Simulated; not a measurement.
# La2Pt6Al2, PBE: a self-consistent calculation at fixed positions

Program: an electronic-structure code (development build), plane waves with its own PAW datasets. The cell is a known structure type with other elements put in, then strained and with its atoms displaced. It was generated, and needn't be a real material.

## Input

Lengths are in Å, energies in eV and positions fractional. Keys for the starting density, mixing and convergence are left out.

```yaml
crystal:
  lattice:
    - [2.960441, 1.720535, 4.920445]
    - [-2.905299, 1.764187, 4.871024]
    - [0.065374, -3.455137, 4.885232]
  atoms:
    - { symbol: La, position: [0.260485, 0.245994, 0.252342] }
    - { symbol: La, position: [0.742097, 0.747205, 0.74664] }
    - { symbol: Pt, position: [0.791471, 0.713793, 0.247794] }
    - { symbol: Pt, position: [0.234795, 0.791028, 0.721442] }
    - { symbol: Pt, position: [0.719635, 0.251764, 0.792294] }
    - { symbol: Pt, position: [0.21192, 0.272609, 0.754137] }
    - { symbol: Pt, position: [0.751107, 0.214589, 0.305866] }
    - { symbol: Pt, position: [0.26726, 0.739595, 0.228578] }
    - { symbol: Al, position: [0.98674, 0.993801, 0.987955] }
    - { symbol: Al, position: [0.494502, 0.498396, 0.511646] }
kpoints:
  mp_grid: { grid: [4, 4, 4], shift: [0.0, 0.0, 0.5] }
magnetization:
  spin_polarized: false
scf:
  occupations: { method: gaussian, width: 0.0176 }
  lower_state_search: "off"
hamiltonian:
  pseudopotentials: { kind: paw }
  xc: pbe
basis:
  ecutwfc: 420
```

## Result

- Free energy: -88706.8720 eV per cell, -8870.6872 eV per atom (its zero depends on the PAW datasets)
- Energy extrapolated to zero smearing: -88706.8717 eV per cell
- Valence electrons: 136
- k-points at the start of the run: 32
- Spin: not polarised

Electrons near each atom are the smooth valence density's integral over a sphere (radii in Å: La 1.40, Pt 1.40, Al 1.40). The spheres may overlap, only waves up to 11 Å⁻¹ are summed, and the values aren't ionic charges.

| Atom | Electrons |
|---|---|
| La 1 | 8.58 |
| La 2 | 8.56 |
| Pt 3 | 17.61 |
| Pt 4 | 17.71 |
| Pt 5 | 17.69 |
| Pt 6 | 17.54 |
| Pt 7 | 17.55 |
| Pt 8 | 17.50 |
| Al 9 | 6.45 |
| Al 10 | 5.53 |

Long-wave Fourier components of the smooth valence density, as its integral over the cell times exp(-iG·r), in electrons:

| h k l | d, Å | Re | Im |
|---|---|---|---|
| 0 0 1 | 4.892 | -1.52 | 0.53 |
| 1 1 1 | 4.892 | 2.74 | 0.59 |
| 0 1 0 | 4.832 | 0.53 | -0.34 |
| 1 0 0 | 4.822 | 3.54 | -0.10 |
| 1 1 0 | 4.250 | 17.0 | 1.81 |
| 1 0 1 | 4.235 | 15.6 | -0.61 |
| 0 1 1 | 4.143 | 16.3 | 2.57 |
| 0 1 -1 | 3.002 | -14.7 | -1.59 |
| 2 1 1 | 2.997 | -11.8 | -1.31 |
| 1 1 2 | 2.991 | -10.2 | 5.05 |
| 1 2 1 | 2.969 | -12.2 | 1.29 |
| 1 0 -1 | 2.964 | -12.5 | -0.53 |
| 1 -1 0 | 2.932 | -13.3 | -2.79 |
| 1 0 2 | 2.564 | -18.0 | 1.91 |

This state isn't known to be the ground state.
